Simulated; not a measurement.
# Al12N11, PBEsol: a self-consistent calculation at fixed positions

Program: an electronic-structure code (development build), plane waves with its own PAW datasets. The cell is a crystal's, with a point defect. It was generated, and needn't be a real material.

## Input

Lengths are in Å, energies in eV and positions fractional. Keys for the starting density, mixing and convergence are left out.

```yaml
crystal:
  lattice:
    - [0.0, 4.43770566, 4.43770566]
    - [4.43770566, 0.0, 4.43770566]
    - [6.6565585, 6.6565585, 0.0]
  atoms:
    - { symbol: Al, position: [0.0, 0.0, 0.0] }
    - { symbol: Al, position: [0.0, 0.0, 0.333333333] }
    - { symbol: Al, position: [0.0, 0.0, 0.666666667] }
    - { symbol: Al, position: [0.0, 0.5, 0.0] }
    - { symbol: Al, position: [0.0, 0.5, 0.333333333] }
    - { symbol: Al, position: [0.023437812, 0.492187396, 0.661458264], spin: 0.25 }
    - { symbol: Al, position: [0.5, 0.0, 0.0] }
    - { symbol: Al, position: [0.5, 0.0, 0.333333333] }
    - { symbol: Al, position: [0.492187396, 0.023437812, 0.661458264], spin: 0.25 }
    - { symbol: Al, position: [0.492187396, 0.492187396, 0.015625208], spin: 0.25 }
    - { symbol: Al, position: [0.5, 0.5, 0.333333333] }
    - { symbol: Al, position: [0.492187396, 0.492187396, 0.661458264], spin: 0.25 }
    - { symbol: "N", position: [0.125, 0.125, 0.083333333] }
    - { symbol: "N", position: [0.125, 0.125, 0.416666667] }
    - { symbol: "N", position: [0.125, 0.125, 0.75] }
    - { symbol: "N", position: [0.125, 0.625, 0.083333333] }
    - { symbol: "N", position: [0.125, 0.625, 0.416666667] }
    - { symbol: "N", position: [0.125, 0.625, 0.75] }
    - { symbol: "N", position: [0.625, 0.125, 0.083333333] }
    - { symbol: "N", position: [0.625, 0.125, 0.416666667] }
    - { symbol: "N", position: [0.625, 0.125, 0.75] }
    - { symbol: "N", position: [0.625, 0.625, 0.083333333] }
    - { symbol: "N", position: [0.625, 0.625, 0.416666667] }
kpoints:
  mp_grid: { grid: [4, 4, 3], shift: [0.5, 0.5, 0.0] }
magnetization:
  spin_polarized: true
scf:
  occupations: { method: fermi_dirac }
hamiltonian:
  pseudopotentials: { kind: paw }
  xc: pbesol
basis:
  ecutwfc: 420
total_charge: 2
```

## Result

- Free energy: -10502.9804 eV per cell, -456.6513 eV per atom (its zero depends on the PAW datasets)
- Energy extrapolated to zero smearing: -10502.9350 eV per cell
- Valence electrons: 89
- k-points at the start of the run: 16
- Spin: collinear, with every site's spin moment under 0.01 μB

Electrons near each atom are the smooth valence density's integral over a sphere (radii in Å: Al 1.40, N 1.02). The spheres may overlap, only waves up to 11 Å⁻¹ are summed, and the values aren't ionic charges.

| Atom | Electrons |
|---|---|
| Al 1 | 3.17 |
| Al 2 | 3.16 |
| Al 3 | 3.16 |
| Al 4 | 3.17 |
| Al 5 | 3.16 |
| Al 6 | 2.94 |
| Al 7 | 3.17 |
| Al 8 | 3.16 |
| Al 9 | 2.94 |
| Al 10 | 2.93 |
| Al 11 | 3.16 |
| Al 12 | 2.93 |
| N 13 | 5.05 |
| N 14 | 5.05 |
| N 15 | 5.07 |
| N 16 | 5.06 |
| N 17 | 5.06 |
| N 18 | 5.07 |
| N 19 | 5.06 |
| N 20 | 5.06 |
| N 21 | 5.07 |
| N 22 | 5.06 |
| N 23 | 5.06 |

Long-wave Fourier components of the smooth valence density, as its integral over the cell times exp(-iG·r), in electrons:

| h k l | d, Å | Re | Im |
|---|---|---|---|
| 0 0 1 | 7.686 | -0.19 | -5.34 |
| 1 1 1 | 5.435 | -5.11 | -0.22 |
| 0 1 1 | 5.124 | 3.63 | 3.54 |
| 1 0 1 | 5.124 | 3.63 | 3.54 |
| 0 1 0 | 5.124 | 3.36 | -3.83 |
| 1 0 0 | 5.124 | 3.36 | -3.83 |
| 1 1 2 | 4.438 | 0.25 | -4.78 |
| 1 1 0 | 4.438 | 0.00 | 4.90 |
| 0 0 2 | 3.843 | 4.62 | -0.27 |
| 0 1 2 | 3.728 | -3.16 | 3.18 |
| 1 0 2 | 3.728 | -3.16 | 3.18 |
| 0 1 -1 | 3.728 | -3.07 | -2.95 |
| 1 0 -1 | 3.728 | -3.07 | -2.95 |
| 1 1 3 | 3.138 | 3.68 | 0.00 |

This state isn't known to be the ground state.
